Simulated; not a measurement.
# Fe2O6Bi2, r2SCAN +U: a self-consistent calculation at fixed positions

Program: an electronic-structure code (development build), plane waves with its own PAW datasets. The cell matches entry 1531017 of the Crystallography Open Database, at 0.974 times its volume per atom.

## Input

Lengths are in Å, energies in eV and positions fractional. Keys for the starting density, mixing and convergence are left out.

```yaml
crystal:
  lattice:
    - [3.94476274, 3.91731507, 0.0]
    - [3.89006564, -3.91731507, 0.0]
    - [0.02734855, 0.02716021, 3.91722585]
  atoms:
    - { symbol: Fe, position: [0.0, 0.5, 0.5], spin: 4.0 }
    - { symbol: Fe, position: [0.5, 0.0, 0.5], spin: -4.0 }
    - { symbol: O, position: [0.25, 0.75, 0.5], spin: 0.0 }
    - { symbol: O, position: [0.75, 0.25, 0.5], spin: 0.0 }
    - { symbol: O, position: [0.25, 0.25, 0.5], spin: 0.0 }
    - { symbol: O, position: [0.75, 0.75, 0.5], spin: 0.0 }
    - { symbol: O, position: [0.0, 0.5, 0.0], spin: 0.0 }
    - { symbol: O, position: [0.5, 0.0, 0.0], spin: 0.0 }
    - { symbol: Bi, position: [0.0, 0.0, 0.0], spin: 0.0 }
    - { symbol: Bi, position: [0.5, 0.5, 0.0], spin: 0.0 }
kpoints:
  mp_grid: { grid: [3, 3, 5], shift: [0.0, 0.0, 0.0] }
magnetization:
  spin_polarized: true
scf:
  occupations: { method: cold, width: 0.0544 }
hamiltonian:
  pseudopotentials: { kind: paw }
  xc: r2scan
  hubbard:
    projectors: all-electron-ortho-atomic
    sites: [{ species: Fe, l: d, u_eff: 3.4 }]
basis:
  ecutwfc: 500
```

## Result

- Free energy: -37199.7657 eV per cell, -3719.9766 eV per atom (its zero depends on the PAW datasets)
- Energy extrapolated to zero smearing: -37199.7657 eV per cell
- Valence electrons: 98
- k-points at the start of the run: 16
- Spin: collinear
- Total spin moment of the cell: about 0.0 μB

Electrons near each atom are the smooth valence density's integral over a sphere (radii in Å: Fe 1.40, O 0.95, Bi 1.40). The spheres may overlap, only waves up to 11 Å⁻¹ are summed, and the values aren't ionic charges. The spin moments are the program's own, from other spheres that don't overlap.

| Atom | Electrons | Spin moment, μB |
|---|---|---|
| Fe 1 | 16.24 | 3.96 |
| Fe 2 | 16.24 | -3.96 |
| O 3 | 5.72 | 0.00 |
| O 4 | 5.72 | 0.00 |
| O 5 | 5.72 | 0.00 |
| O 6 | 5.72 | 0.00 |
| O 7 | 5.72 | 0.15 |
| O 8 | 5.72 | -0.15 |
| Bi 9 | 12.31 | 0.00 |
| Bi 10 | 12.31 | 0.00 |

Long-wave Fourier components of the smooth valence density, as the integral over the cell of the density times exp(-iG·r), in electrons:

| h k l | d, Å | Re | Im |
|---|---|---|---|
| 0 0 1 | 3.917 | -16.1 | 0.00 |
| 1 1 0 | 3.917 | -16.1 | 0.00 |
| 1 -1 0 | 3.917 | -16.1 | 0.00 |
| 1 1 1 | 2.780 | 27.1 | 0.00 |
| 1 -1 1 | 2.780 | 27.1 | 0.00 |
| 2 0 0 | 2.780 | 27.0 | 0.00 |
| 1 1 -1 | 2.760 | 26.9 | 0.00 |
| 1 -1 -1 | 2.760 | 26.9 | 0.00 |
| 0 2 0 | 2.760 | 26.9 | 0.00 |
| 2 0 1 | 2.277 | 14.0 | 0.00 |
| 0 2 1 | 2.256 | 13.7 | 0.00 |
| 0 2 -1 | 2.256 | 13.7 | 0.00 |
| 2 0 -1 | 2.256 | 13.7 | 0.00 |
| 0 0 2 | 1.959 | 42.6 | 0.00 |

This state isn't known to be the ground state.
